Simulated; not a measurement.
# RbAlF4, r2SCAN: a self-consistent calculation at fixed positions

Program: an electronic-structure code (development build), plane waves with its own PAW datasets. The cell is strained, with displaced atoms. It was generated, and needn't be a real material.

## Input

Lengths are in Å, energies in eV and positions fractional. Keys for the starting density, mixing and convergence are left out.

```yaml
crystal:
  lattice:
    - [3.598941, 0.018301, -0.027683]
    - [0.018301, 3.756159, 0.014831]
    - [-0.047715, 0.025564, 6.223978]
  atoms:
    - { symbol: Rb, position: [0.465862, 0.455745, 0.523817] }
    - { symbol: Al, position: [0.020761, 0.037875, 0.980836] }
    - { symbol: F, position: [0.425632, 0.973264, 0.000875] }
    - { symbol: F, position: [0.022472, 0.542007, 0.013893] }
    - { symbol: F, position: [0.013143, 0.979618, 0.28094] }
    - { symbol: F, position: [0.983015, 0.985003, 0.709038] }
kpoints:
  mp_grid: { grid: [5, 5, 3], shift: [0.0, 0.5, 0.5] }
magnetization:
  spin_polarized: false
scf:
  occupations: { method: fermi_dirac }
  lower_state_search: "off"
hamiltonian:
  pseudopotentials: { kind: paw }
  xc: r2scan
basis:
  ecutwfc: 500
```

## Result

- Free energy: -7065.4866 eV per cell, -1177.5811 eV per atom (its zero depends on the PAW datasets)
- Energy extrapolated to zero smearing: -7065.4866 eV per cell
- Valence electrons: 40
- k-points at the start of the run: 38
- Spin: not polarised

Electrons near each atom are the smooth valence density's integral over a sphere (radii in Å: Rb 1.40, Al 1.40, F 0.96). The spheres may overlap, only waves up to 11 Å⁻¹ are summed, and the values aren't ionic charges.

| Atom | Electrons |
|---|---|
| Rb 1 | 7.47 |
| Al 2 | 5.68 |
| F 3 | 6.93 |
| F 4 | 6.82 |
| F 5 | 6.77 |
| F 6 | 6.82 |

Long-wave Fourier components of the smooth valence density, as its integral over the cell times exp(-iG·r), in electrons:

| h k l | d, Å | Re | Im |
|---|---|---|---|
| 0 0 1 | 6.223 | 5.00 | 0.49 |
| 0 1 0 | 3.756 | 7.97 | 2.33 |
| 1 0 0 | 3.599 | 8.30 | -4.65 |
| 0 1 1 | 3.227 | 2.91 | 3.08 |
| 0 1 -1 | 3.204 | 1.83 | 3.52 |
| 1 0 -1 | 3.136 | 3.65 | -1.46 |
| 0 0 2 | 3.112 | 5.56 | -2.83 |
| 1 0 1 | 3.095 | 1.65 | -3.78 |
| 1 1 0 | 2.611 | 4.46 | 1.68 |
| 1 -1 0 | 2.585 | 3.69 | -3.39 |
| 1 1 -1 | 2.413 | -12.2 | -3.41 |
| 0 1 2 | 2.406 | -11.1 | 1.39 |
| 1 1 1 | 2.403 | -13.6 | -2.07 |
| 1 -1 -1 | 2.402 | -13.2 | -2.68 |

This state isn't known to be the ground state.
